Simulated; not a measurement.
# SbMgCu, PBE0: a self-consistent calculation at fixed positions

Program: an electronic-structure code (development build), plane waves with its own PAW datasets. The cell matches entry 1536177 of the Crystallography Open Database, at 0.981 times its volume per atom.

## Input

Lengths are in Å, energies in eV and positions fractional. Keys for the starting density, mixing and convergence are left out.

```yaml
crystal:
  lattice:
    - [0.0, 3.06446268, 3.06446268]
    - [3.06446268, 0.0, 3.06446268]
    - [3.06446268, 3.06446268, 0.0]
  atoms:
    - { symbol: Sb, position: [0.0, 0.0, 0.0] }
    - { symbol: Mg, position: [0.5, 0.5, 0.5] }
    - { symbol: Cu, position: [0.25, 0.25, 0.25], spin: 1.0 }
kpoints:
  mp_grid: { grid: [5, 5, 5], shift: [0, 0, 0] }
magnetization:
  spin_polarized: true
scf:
  occupations: { method: fermi_dirac, width: 0.0454 }
hamiltonian:
  pseudopotentials: { kind: paw }
  xc: pbe0
basis:
  ecutwfc: 420
```

## Result

- Free energy: -15037.4565 eV per cell, -5012.4855 eV per atom (its zero depends on the PAW datasets)
- Energy extrapolated to zero smearing: -15037.4564 eV per cell
- Valence electrons: 44
- k-points at the start of the run: 10
- Spin: collinear
- Total spin moment of the cell: about 0.0 μB

Electrons near each atom are the smooth valence density's integral over a sphere (radii in Å: Sb 1.40, Mg 1.40, Cu 1.40). The spheres may overlap, only waves up to 11 Å⁻¹ are summed, and the values aren't ionic charges. The spin moments are the program's own, from other spheres that don't overlap.

| Atom | Electrons | Spin moment, μB |
|---|---|---|
| Sb 1 | 13.31 | 0.00 |
| Mg 2 | 9.00 | -0.01 |
| Cu 3 | 18.80 | -0.01 |

Long-wave Fourier components of the smooth valence density, as its integral over the cell times exp(-iG·r), in electrons:

| h k l | d, Å | Re | Im |
|---|---|---|---|
| 0 0 1 | 3.538 | 2.54 | -15.6 |
| 0 1 0 | 3.538 | 2.54 | -15.6 |
| 1 0 0 | 3.538 | 2.54 | -15.6 |
| 1 1 1 | 3.538 | 2.54 | 15.6 |
| 0 1 1 | 3.064 | 1.42 | 0.00 |
| 1 0 1 | 3.064 | 1.42 | 0.00 |
| 1 1 0 | 3.064 | 1.42 | 0.00 |
| 0 1 -1 | 2.167 | 24.5 | 0.00 |
| 1 0 -1 | 2.167 | 24.5 | 0.00 |
| 1 1 2 | 2.167 | 24.5 | 0.00 |
| 1 2 1 | 2.167 | 24.5 | 0.00 |
| 1 -1 0 | 2.167 | 24.5 | 0.00 |
| 2 1 1 | 2.167 | 24.5 | 0.00 |
| 0 1 2 | 1.848 | -0.21 | 10.6 |

This state isn't known to be the ground state.
